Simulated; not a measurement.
# Pb2Ti2O6, PBE +U: a self-consistent calculation at fixed positions

Program: an electronic-structure code (development build), plane waves with its own PAW datasets. The cell matches entry 2107526 of the Crystallography Open Database, at 0.991 times its volume per atom.

## Input

Lengths are in Å, energies in eV and positions fractional. Keys for the starting density, mixing and convergence are left out.

```yaml
crystal:
  lattice:
    - [3.93157487, 0.0, 4.02788275]
    - [0.0, 3.93157487, 0.0]
    - [3.93157487, 0.0, -4.02788275]
  atoms:
    - { symbol: Pb, position: [0.0, 0.0, 0.0] }
    - { symbol: Pb, position: [0.5, 0.0, 0.5] }
    - { symbol: Ti, position: [0.0125, 0.5, 0.4875] }
    - { symbol: Ti, position: [0.5125, 0.5, 0.9875] }
    - { symbol: O, position: [0.286, 0.5, 0.214] }
    - { symbol: O, position: [0.786, 0.5, 0.714] }
    - { symbol: O, position: [0.036, 0.0, 0.464] }
    - { symbol: O, position: [0.536, 0.0, 0.964] }
    - { symbol: O, position: [0.286, 0.5, 0.714] }
    - { symbol: O, position: [0.786, 0.5, 0.214] }
kpoints:
  mp_grid: { grid: [3, 5, 3], shift: [0.0, 0.0, 0.0] }
magnetization:
  spin_polarized: true
scf:
  occupations: { method: fermi_dirac }
hamiltonian:
  pseudopotentials: { kind: paw }
  xc: pbe
  hubbard:
    projectors: all-electron-ortho-atomic
    sites: [{ species: Ti, l: d, u_eff: 5.25 }]
basis:
  ecutwfc: 420
```

## Result

- Free energy: -32215.9598 eV per cell, -3221.5960 eV per atom (its zero depends on the PAW datasets)
- Energy extrapolated to zero smearing: -32215.9598 eV per cell
- Valence electrons: 88
- k-points at the start of the run: 12
- Spin: collinear, with every site's spin moment under 0.01 μB

Electrons near each atom are the smooth valence density's integral over a sphere (radii in Å: Pb 1.40, Ti 1.40, O 0.95). The spheres may overlap, only waves up to 11 Å⁻¹ are summed, and the values aren't ionic charges.

| Atom | Electrons |
|---|---|
| Pb 1 | 11.81 |
| Pb 2 | 11.81 |
| Ti 3 | 11.83 |
| Ti 4 | 11.83 |
| O 5 | 5.72 |
| O 6 | 5.72 |
| O 7 | 5.73 |
| O 8 | 5.73 |
| O 9 | 5.73 |
| O 10 | 5.73 |

Long-wave Fourier components of the smooth valence density, as its integral over the cell times exp(-iG·r), in electrons:

| h k l | d, Å | Re | Im |
|---|---|---|---|
| 1 0 -1 | 4.028 | -7.32 | 7.12 |
| 0 1 0 | 3.932 | -8.53 | 0.00 |
| 1 0 1 | 3.932 | -8.53 | 0.00 |
| 0 0 2 | 2.813 | 19.4 | -1.70 |
| 1 1 -1 | 2.813 | 19.4 | 1.69 |
| 1 -1 -1 | 2.813 | 19.4 | 1.69 |
| 2 0 0 | 2.813 | 19.4 | 1.70 |
| 1 1 1 | 2.780 | 18.4 | 0.00 |
| 1 -1 1 | 2.780 | 18.4 | 0.00 |
| 0 1 2 | 2.288 | 19.2 | 7.80 |
| 0 1 -2 | 2.288 | 19.2 | -7.80 |
| 2 1 0 | 2.288 | 19.2 | -7.80 |
| 2 -1 0 | 2.288 | 19.2 | -7.80 |
| 2 0 -2 | 2.014 | 29.1 | -17.6 |

This state isn't known to be the ground state.
